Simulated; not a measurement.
# Sr4Fe2Mo2O12, PBE: a self-consistent calculation at fixed positions

Program: an electronic-structure code (development build), plane waves with its own PAW datasets. The cell is a known structure type with other elements put in, then strained and with its atoms displaced. It was generated, and needn't be a real material.

## Input

Lengths are in Å, energies in eV and positions fractional. Keys for the starting density, mixing and convergence are left out.

```yaml
crystal:
  lattice:
    - [-2.803507, 2.869679, 3.921564]
    - [5.531692, -0.107251, 0.022335]
    - [2.589005, 8.384057, -3.914235]
  atoms:
    - { symbol: Sr, position: [0.163582, 0.224033, 0.60565] }
    - { symbol: Sr, position: [0.572096, 0.282416, 0.142519] }
    - { symbol: Sr, position: [0.397943, 0.709068, 0.904148] }
    - { symbol: Sr, position: [0.899453, 0.777708, 0.338625] }
    - { symbol: Fe, position: [0.05895, 0.992708, 0.004648], spin: 4.0 }
    - { symbol: Fe, position: [0.511855, 0.015489, 0.491047], spin: 4.0 }
    - { symbol: Mo, position: [0.257295, 0.493644, 0.265808], spin: 2.0 }
    - { symbol: Mo, position: [0.733923, 0.436147, 0.738242], spin: 2.0 }
    - { symbol: O, position: [0.402945, 0.293833, 0.874981] }
    - { symbol: O, position: [0.896434, 0.215793, 0.374484] }
    - { symbol: O, position: [0.099238, 0.767331, 0.609214] }
    - { symbol: O, position: [0.587695, 0.729085, 0.131162] }
    - { symbol: O, position: [0.117685, 0.217889, 0.150771] }
    - { symbol: O, position: [0.616034, 0.131909, 0.654211] }
    - { symbol: O, position: [0.087316, 0.69731, 0.115138] }
    - { symbol: O, position: [0.610012, 0.700167, 0.607164] }
    - { symbol: O, position: [0.33059, 0.781463, 0.370082] }
    - { symbol: O, position: [0.883057, 0.794279, 0.84405] }
    - { symbol: O, position: [0.378104, 0.276508, 0.393862] }
    - { symbol: O, position: [0.887017, 0.311688, 0.900932] }
kpoints:
  mp_grid: { grid: [4, 4, 2], shift: [0.0, 0.0, 0.0] }
magnetization:
  spin_polarized: true
scf:
  occupations: { method: fermi_dirac }
hamiltonian:
  pseudopotentials: { kind: paw }
  xc: pbe
basis:
  ecutwfc: 420
```

## Result

- Free energy: -39870.2003 eV per cell, -1993.5100 eV per atom (its zero depends on the PAW datasets)
- Energy extrapolated to zero smearing: -39870.1274 eV per cell
- Valence electrons: 172
- k-points at the start of the run: 20
- Spin: collinear
- Total spin moment of the cell: about 8.0 μB

Electrons near each atom are the smooth valence density's integral over a sphere (radii in Å: Sr 1.40, Fe 1.40, Mo 1.40, O 0.95). The spheres may overlap, only waves up to 11 Å⁻¹ are summed, and the values aren't ionic charges. The spin moments are the program's own, from other spheres that don't overlap.

| Atom | Electrons | Spin moment, μB |
|---|---|---|
| Sr 1 | 8.24 | 0.00 |
| Sr 2 | 8.19 | 0.00 |
| Sr 3 | 8.14 | 0.00 |
| Sr 4 | 8.20 | 0.00 |
| Fe 5 | 16.08 | 3.22 |
| Fe 6 | 16.33 | 3.10 |
| Mo 7 | 13.93 | -0.21 |
| Mo 8 | 13.29 | 0.01 |
| O 9 | 5.77 | 0.10 |
| O 10 | 5.78 | 0.09 |
| O 11 | 5.67 | 0.06 |
| O 12 | 5.79 | 0.02 |
| O 13 | 5.79 | 0.07 |
| O 14 | 5.78 | 0.07 |
| O 15 | 5.75 | 0.17 |
| O 16 | 5.62 | 0.11 |
| O 17 | 5.76 | 0.06 |
| O 18 | 5.62 | 0.22 |
| O 19 | 5.83 | 0.06 |
| O 20 | 5.62 | 0.04 |

Long-wave Fourier components of the smooth valence density, as the integral over the cell of the density times exp(-iG·r), in electrons:

| h k l | d, Å | Re | Im |
|---|---|---|---|
| 0 0 1 | 9.141 | -2.21 | -5.55 |
| 1 -1 0 | 4.789 | 5.03 | -6.75 |
| 1 0 0 | 4.753 | -3.20 | -7.85 |
| 0 1 1 | 4.678 | -3.99 | 3.76 |
| 1 0 1 | 4.577 | -0.03 | -5.73 |
| 0 0 2 | 4.571 | 5.46 | 0.55 |
| 0 1 0 | 4.540 | 6.63 | -3.58 |
| 1 -1 -1 | 4.505 | 5.06 | -0.40 |
| 1 -1 1 | 4.021 | 37.2 | -7.46 |
| 1 0 -1 | 3.931 | 40.9 | 0.39 |
| 0 1 2 | 3.869 | 37.2 | 1.39 |
| 1 0 2 | 3.648 | 0.68 | -8.51 |
| 0 1 -1 | 3.645 | -8.90 | 2.10 |
| 1 -1 -2 | 3.561 | 4.41 | 2.12 |

This state isn't known to be the ground state.
